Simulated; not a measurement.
# Pr3NIn, PBE: a self-consistent calculation at fixed positions

Program: an electronic-structure code (development build), plane waves with its own PAW datasets. The cell is a known structure type with other elements put in, at an estimated volume. It was generated, and needn't be a real material.

## Input

Lengths are in Å, energies in eV and positions fractional. Keys for the starting density, mixing and convergence are left out.

```yaml
crystal:
  lattice:
    - [4.979764, 0.0, 0.0]
    - [0.0, 4.979764, 0.0]
    - [0.0, 0.0, 4.979764]
  atoms:
    - { symbol: Pr, position: [0.5, 0.5, 0.0], spin: 2, spin_axis: [0.44721, 0.0, 0.89443] }
    - { symbol: Pr, position: [0.0, 0.5, 0.5], spin: 2, spin_axis: [0.44721, 0.0, -0.89443] }
    - { symbol: Pr, position: [0.5, 0.0, 0.5], spin: 2, spin_axis: [0.44721, 0.0, 0.89443] }
    - { symbol: "N", position: [0.5, 0.5, 0.5] }
    - { symbol: In, position: [0.0, 0.0, 0.0] }
kpoints:
  mp_grid: { grid: [4, 4, 4], shift: [0.0, 0.0, 0.0] }
magnetization:
  noncollinear: true
  spin_orbit: false
scf:
  occupations: { method: fermi_dirac }
hamiltonian:
  pseudopotentials: { kind: paw }
  xc: pbe
basis:
  ecutwfc: 420
```

## Result

- Free energy: -26789.8482 eV per cell, -5357.9696 eV per atom (its zero depends on the PAW datasets)
- Energy extrapolated to zero smearing: -26789.5653 eV per cell
- Valence electrons: 57
- k-points at the start of the run: 18
- Spin: spinor wavefunctions
- Total spin moment of the cell: about (6.2, 0.0, 3.0) μB

Electrons near each atom are the smooth valence density's integral over a sphere (radii in Å: Pr 1.40, N 1.02, In 1.40). The spheres may overlap, only waves up to 11 Å⁻¹ are summed, and the values aren't ionic charges. The spin moments are the program's own, under a smooth weight round each atom that overlaps its neighbours', so an atom can show some of a neighbour's spin and they needn't add up to the total.

| Atom | Electrons | Spin moment (x, y, z), μB |
|---|---|---|
| Pr 1 | 10.52 | 1.77, 0.00, 0.85 |
| Pr 2 | 10.52 | 1.77, 0.00, 0.85 |
| Pr 3 | 10.52 | 1.77, 0.00, 0.85 |
| N 4 | 4.83 | -0.04, 0.00, -0.02 |
| In 5 | 11.51 | -0.02, 0.00, -0.01 |

Long-wave Fourier components of the smooth valence density, as its integral over the cell times exp(-iG·r), in electrons:

| h k l | d, Å | Re | Im |
|---|---|---|---|
| 0 0 1 | 4.980 | -3.17 | 0.00 |
| 0 1 0 | 4.980 | -3.17 | 0.00 |
| 1 0 0 | 4.980 | -3.19 | 0.00 |
| 0 1 1 | 3.521 | 5.68 | 0.00 |
| 0 1 -1 | 3.521 | 5.68 | 0.00 |
| 1 0 1 | 3.521 | 5.67 | 0.00 |
| 1 0 -1 | 3.521 | 5.67 | 0.00 |
| 1 1 0 | 3.521 | 5.67 | 0.00 |
| 1 -1 0 | 3.521 | 5.67 | 0.00 |
| 1 1 1 | 2.875 | 19.7 | 0.00 |
| 1 1 -1 | 2.875 | 19.7 | 0.00 |
| 1 -1 1 | 2.875 | 19.7 | 0.00 |
| 1 -1 -1 | 2.875 | 19.7 | 0.00 |
| 0 0 2 | 2.490 | 21.6 | 0.00 |

A later search on this cell and these settings reached a state 8.5 meV per atom lower, so the state above isn't the ground state. An open f shell has many self-consistent states, and a run often ends in a higher one.
